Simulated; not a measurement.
# SmRh2Si2, PBE with spin-orbit coupling: a self-consistent calculation at fixed positions

Program: an electronic-structure code (development build), plane waves with its own PAW datasets. The cell is a known structure type with other elements put in, at an estimated volume. It was generated, and needn't be a real material.

## Input

Lengths are in Å, energies in eV and positions fractional. Keys for the starting density, mixing and convergence are left out.

```yaml
crystal:
  lattice:
    - [0.0, 4.07523, 0.0]
    - [4.07523, 0.0, 0.0]
    - [2.037615, 2.037615, -5.030836]
  atoms:
    - { symbol: Sm, position: [0.0, 0.0, 0.0], spin: 5, spin_axis: [-0.06276, -0.99801, 0.00587] }
    - { symbol: Rh, position: [0.75, 0.25, 0.5], spin: 1, spin_axis: [-0.06276, -0.99801, 0.00587] }
    - { symbol: Rh, position: [0.25, 0.75, 0.5], spin: 1, spin_axis: [-0.06276, -0.99801, 0.00587] }
    - { symbol: Si, position: [0.38, 0.38, 0.24] }
    - { symbol: Si, position: [0.62, 0.62, 0.76] }
kpoints:
  mp_grid: { grid: [5, 5, 4], shift: [0.5, 0.5, 0.5] }
magnetization:
  noncollinear: true
  spin_orbit: true
scf:
  occupations: { method: cold, width: 0.1846 }
hamiltonian:
  pseudopotentials: { kind: paw_fr }
  xc: pbe
basis:
  ecutwfc: 420
```

## Result

- Free energy: -22339.1765 eV per cell, -4467.8353 eV per atom (its zero depends on the PAW datasets)
- Energy extrapolated to zero smearing: -22339.1747 eV per cell
- Valence electrons: 58
- k-points at the start of the run: 50
- Spin: spinor wavefunctions
- Total spin moment of the cell: about (-4.0, -3.3, 2.1) μB

Electrons near each atom are the smooth valence density's integral over a sphere (radii in Å: Sm 1.40, Rh 1.40, Si 1.40). The spheres may overlap, only waves up to 11 Å⁻¹ are summed, and the values aren't ionic charges. The spin moments are the program's own, under a smooth weight round each atom that overlaps its neighbours', so an atom can show some of a neighbour's spin and they needn't add up to the total.

| Atom | Electrons | Spin moment (x, y, z), μB |
|---|---|---|
| Sm 1 | 13.77 | -3.65, -2.97, 1.96 |
| Rh 2 | 16.51 | 0.00, 0.00, 0.00 |
| Rh 3 | 16.51 | 0.00, 0.00, 0.00 |
| Si 4 | 3.84 | -0.01, 0.00, 0.00 |
| Si 5 | 3.84 | -0.01, 0.00, 0.00 |

Long-wave Fourier components of the smooth valence density, as its integral over the cell times exp(-iG·r), in electrons:

| h k l | d, Å | Re | Im |
|---|---|---|---|
| 0 0 1 | 5.031 | -15.8 | 0.00 |
| 0 1 0 | 3.777 | 7.94 | 0.00 |
| 0 1 1 | 3.777 | 7.94 | 0.00 |
| 1 0 0 | 3.777 | 7.94 | 0.00 |
| 1 0 1 | 3.777 | 7.94 | 0.00 |
| 1 1 1 | 2.882 | -10.4 | 0.00 |
| 1 -1 0 | 2.882 | -10.4 | 0.00 |
| 0 1 2 | 2.590 | 8.24 | 0.00 |
| 0 1 -1 | 2.590 | 8.24 | 0.00 |
| 1 0 2 | 2.590 | 8.25 | 0.00 |
| 1 0 -1 | 2.590 | 8.24 | 0.00 |
| 0 0 2 | 2.515 | 23.9 | 0.00 |
| 1 1 0 | 2.501 | 25.1 | 0.00 |
| 1 1 2 | 2.501 | 25.0 | 0.00 |

This state isn't known to be the ground state. An open f shell has many self-consistent states, and a run often ends in a higher one.
